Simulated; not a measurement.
# Li2GeFO6, a composed functional: a self-consistent calculation at fixed positions

Program: an electronic-structure code (development build), plane waves with its own PAW datasets. The cell is a known structure type with other elements put in, then strained and with its atoms displaced. It was generated, and needn't be a real material.

## Input

Lengths are in Å, energies in eV and positions fractional. Keys for the starting density, mixing and convergence are left out.

```yaml
crystal:
  lattice:
    - [2.291168, 3.911498, -0.027685]
    - [-2.27248, 3.900709, 0.025821]
    - [-0.057404, -2.605098, 4.384182]
  atoms:
    - { symbol: Li, position: [0.291532, 0.30902, 0.897673] }
    - { symbol: Li, position: [0.029471, 0.020962, 0.077411] }
    - { symbol: Ge, position: [0.499353, 0.512354, 0.5333] }
    - { symbol: F, position: [0.829206, 0.819932, 0.483389] }
    - { symbol: O, position: [0.853791, 0.629305, 0.717182] }
    - { symbol: O, position: [0.234883, 0.864814, 0.714764] }
    - { symbol: O, position: [0.625431, 0.227776, 0.728332] }
    - { symbol: O, position: [0.109045, 0.442916, 0.275477] }
    - { symbol: O, position: [0.711525, 0.111601, 0.269759] }
    - { symbol: O, position: [0.45039, 0.733174, 0.285274] }
kpoints:
  mp_grid: { grid: [3, 3, 3], shift: [0, 0, 0] }
magnetization:
  spin_polarized: false
scf:
  occupations: { method: gaussian, width: 0.2796 }
hamiltonian:
  pseudopotentials: { kind: paw }
  xc: { exchange: pbe, correlation: pbe, exx: { coeff: 0.43 } }
basis:
  ecutwfc: 420
```

## Result

The hybrid ran on the mesh above. Its free energy and density were then corrected to a 5×5×4 mesh, by adding the change that a PBE run showed between the two meshes.

- Free energy: -8892.0678 eV per cell, -889.2068 eV per atom (its zero depends on the PAW datasets)
- Valence electrons: 63
- k-points at the start of the run: 14
- Spin: not polarised

Electrons near each atom are the smooth valence density's integral over a sphere (radii in Å: Li 1.40, Ge 1.40, F 0.96, O 0.95). The spheres may overlap, only waves up to 11 Å⁻¹ are summed, and the values aren't ionic charges.

| Atom | Electrons |
|---|---|
| Li 1 | 4.04 |
| Li 2 | 4.30 |
| Ge 3 | 17.20 |
| F 4 | 6.62 |
| O 5 | 5.74 |
| O 6 | 5.81 |
| O 7 | 5.73 |
| O 8 | 5.62 |
| O 9 | 5.58 |
| O 10 | 5.62 |

Long-wave Fourier components of the smooth valence density, as its integral over the cell times exp(-iG·r), in electrons:

| h k l | d, Å | Re | Im |
|---|---|---|---|
| 0 0 1 | 4.383 | -18.6 | 2.05 |
| 0 1 0 | 3.788 | -7.57 | 5.99 |
| 1 0 0 | 3.760 | -8.45 | 5.04 |
| 1 1 -1 | 3.745 | -7.40 | -6.01 |
| 1 0 -1 | 3.416 | 9.72 | -4.61 |
| 1 1 0 | 3.357 | 8.78 | 5.91 |
| 0 1 -1 | 3.345 | 9.94 | -6.53 |
| 0 1 1 | 2.547 | 7.16 | -8.84 |
| 1 1 -2 | 2.515 | 7.17 | 8.24 |
| 1 0 1 | 2.501 | 7.24 | -6.93 |
| 1 -1 0 | 2.281 | 5.45 | 0.89 |
| 2 1 -1 | 2.266 | 5.32 | 0.96 |
| 1 2 -1 | 2.257 | 5.79 | 1.27 |
| 1 0 -2 | 2.209 | -4.40 | 0.07 |

This state isn't known to be the ground state.
